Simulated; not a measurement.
# Co2CuC6N6, a composed functional: a self-consistent calculation at fixed positions

Program: an electronic-structure code (development build), plane waves with its own PAW datasets. The cell is a known structure type with other elements put in, at an estimated volume. It was generated, and needn't be a real material.

## Input

Lengths are in Å, energies in eV and positions fractional. Keys for the starting density, mixing and convergence are left out.

```yaml
crystal:
  lattice:
    - [0.0, 5.14242512, 5.14242512]
    - [5.14242512, 0.0, 5.14242512]
    - [5.14242512, 5.14242512, 0.0]
  atoms:
    - { symbol: Co, position: [0.5, 0.5, 0.5] }
    - { symbol: Co, position: [0.25, 0.25, 0.25] }
    - { symbol: Cu, position: [0.0, 0.0, 0.0] }
    - { symbol: C, position: [0.81, 0.19, 0.19] }
    - { symbol: C, position: [0.81, 0.19, 0.81] }
    - { symbol: C, position: [0.19, 0.81, 0.81] }
    - { symbol: C, position: [0.19, 0.81, 0.19] }
    - { symbol: C, position: [0.81, 0.81, 0.19] }
    - { symbol: C, position: [0.19, 0.19, 0.81] }
    - { symbol: "N", position: [0.69, 0.31, 0.31] }
    - { symbol: "N", position: [0.69, 0.31, 0.69] }
    - { symbol: "N", position: [0.31, 0.69, 0.69] }
    - { symbol: "N", position: [0.31, 0.69, 0.31] }
    - { symbol: "N", position: [0.69, 0.69, 0.31] }
    - { symbol: "N", position: [0.31, 0.31, 0.69] }
kpoints:
  mp_grid: { grid: [3, 3, 3], shift: [0.0, 0.0, 0.0] }
magnetization:
  spin_polarized: false
scf:
  occupations: { method: fermi_dirac }
  lower_state_search: "off"
hamiltonian:
  pseudopotentials: { kind: paw }
  xc: { exchange: { rpw86: 0.17, slater: 0.83 }, correlation: lda }
basis:
  ecutwfc: 420
```

## Result

- Free energy: -20465.5889 eV per cell, -1364.3726 eV per atom (its zero depends on the PAW datasets)
- Energy extrapolated to zero smearing: -20465.2435 eV per cell
- Valence electrons: 107
- k-points at the start of the run: 4
- Spin: not polarised

Electrons near each atom are the smooth valence density's integral over a sphere (radii in Å: Co 1.39, Cu 1.40, C 1.06, N 1.02). The spheres may overlap, only waves up to 11 Å⁻¹ are summed, and the values aren't ionic charges.

| Atom | Electrons |
|---|---|
| Co 1 | 17.53 |
| Co 2 | 15.61 |
| Cu 3 | 19.84 |
| C 4 | 4.29 |
| C 5 | 4.29 |
| C 6 | 4.29 |
| C 7 | 4.29 |
| C 8 | 4.29 |
| C 9 | 4.29 |
| N 10 | 5.14 |
| N 11 | 5.14 |
| N 12 | 5.14 |
| N 13 | 5.14 |
| N 14 | 5.14 |
| N 15 | 5.14 |

Long-wave Fourier components of the smooth valence density, as its integral over the cell times exp(-iG·r), in electrons:

| h k l | d, Å | Re | Im |
|---|---|---|---|
| 0 0 1 | 5.938 | -0.37 | -15.3 |
| 0 1 0 | 5.938 | -0.37 | -15.3 |
| 1 0 0 | 5.938 | -0.37 | -15.3 |
| 1 1 1 | 5.938 | -0.37 | 15.3 |
| 0 1 1 | 5.142 | 36.4 | 0.00 |
| 1 0 1 | 5.142 | 36.4 | 0.00 |
| 1 1 0 | 5.142 | 36.4 | 0.00 |
| 0 1 -1 | 3.636 | 36.8 | 0.00 |
| 1 0 -1 | 3.636 | 36.8 | 0.00 |
| 1 1 2 | 3.636 | 36.8 | 0.00 |
| 1 2 1 | 3.636 | 36.8 | 0.00 |
| 1 -1 0 | 3.636 | 36.8 | 0.00 |
| 2 1 1 | 3.636 | 36.8 | 0.00 |
| 0 1 2 | 3.101 | 2.46 | 12.8 |

This state isn't known to be the ground state.
